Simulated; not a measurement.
# Hg2La2Cs2Se6, a composed functional: a self-consistent calculation at fixed positions

Program: an electronic-structure code (development build), plane waves with its own PAW datasets. The cell is strained, with displaced atoms. It was generated, and needn't be a real material.

## Input

Lengths are in Å, energies in eV and positions fractional. Keys for the starting density, mixing and convergence are left out.

```yaml
crystal:
  lattice:
    - [4.35478, 0.021875, -0.073205]
    - [2.138295, -7.741359, -0.063149]
    - [0.189744, -0.038502, -11.371584]
  atoms:
    - { symbol: Hg, position: [0.474374, 0.092125, 0.745322] }
    - { symbol: Hg, position: [0.558007, 0.909715, 0.24995] }
    - { symbol: La, position: [0.990975, 0.98924, 0.005633] }
    - { symbol: La, position: [0.970407, 0.988452, 0.491797] }
    - { symbol: Cs, position: [0.735718, 0.498103, 0.743092] }
    - { symbol: Cs, position: [0.272483, 0.481669, 0.238086] }
    - { symbol: Se, position: [0.366111, 0.250419, 0.954041] }
    - { symbol: Se, position: [0.642655, 0.745565, 0.437555] }
    - { symbol: Se, position: [0.613627, 0.745799, 0.046161] }
    - { symbol: Se, position: [0.380687, 0.259517, 0.542538] }
    - { symbol: Se, position: [0.058499, 0.881314, 0.751338] }
    - { symbol: Se, position: [0.939272, 0.137576, 0.269224] }
kpoints:
  mp_grid: { grid: [4, 3, 2], shift: [0.0, 0.0, 0.5] }
magnetization:
  spin_polarized: false
scf:
  occupations: { method: fermi_dirac }
  lower_state_search: "off"
hamiltonian:
  pseudopotentials: { kind: paw }
  xc: { exchange: rpw86, correlation: pbe }
basis:
  ecutwfc: 420
```

## Result

- Free energy: -84884.6271 eV per cell, -7073.7189 eV per atom (its zero depends on the PAW datasets)
- Energy extrapolated to zero smearing: -84884.6270 eV per cell
- Valence electrons: 176
- k-points at the start of the run: 12
- Spin: not polarised

Electrons near each atom are the smooth valence density's integral over a sphere (radii in Å: Hg 1.40, La 1.40, Cs 1.40, Se 1.40). The spheres may overlap, only waves up to 11 Å⁻¹ are summed, and the values aren't ionic charges.

| Atom | Electrons |
|---|---|
| Hg 1 | 18.64 |
| Hg 2 | 18.68 |
| La 3 | 8.19 |
| La 4 | 8.25 |
| Cs 5 | 6.69 |
| Cs 6 | 6.68 |
| Se 7 | 15.05 |
| Se 8 | 15.16 |
| Se 9 | 15.07 |
| Se 10 | 15.03 |
| Se 11 | 15.08 |
| Se 12 | 15.08 |

Long-wave Fourier components of the smooth valence density, as its integral over the cell times exp(-iG·r), in electrons:

| h k l | d, Å | Re | Im |
|---|---|---|---|
| 0 0 1 | 11.367 | -1.61 | -2.59 |
| 0 1 0 | 7.752 | 53.4 | -1.14 |
| 0 1 1 | 6.426 | 14.6 | 2.63 |
| 0 1 -1 | 6.383 | -16.4 | 1.73 |
| 0 0 2 | 5.683 | -13.0 | 4.19 |
| 0 1 2 | 4.599 | -22.5 | 3.73 |
| 0 1 -2 | 4.568 | -22.6 | -2.82 |
| 1 0 0 | 4.202 | -30.5 | 4.86 |
| 1 1 0 | 4.180 | -29.0 | 4.61 |
| 1 0 1 | 3.981 | 17.3 | -3.80 |
| 1 1 1 | 3.967 | -22.2 | -0.14 |
| 1 0 -1 | 3.903 | -21.0 | -3.77 |
| 1 1 -1 | 3.880 | 20.5 | -5.39 |
| 0 2 0 | 3.876 | -18.9 | 2.90 |

This state isn't known to be the ground state.
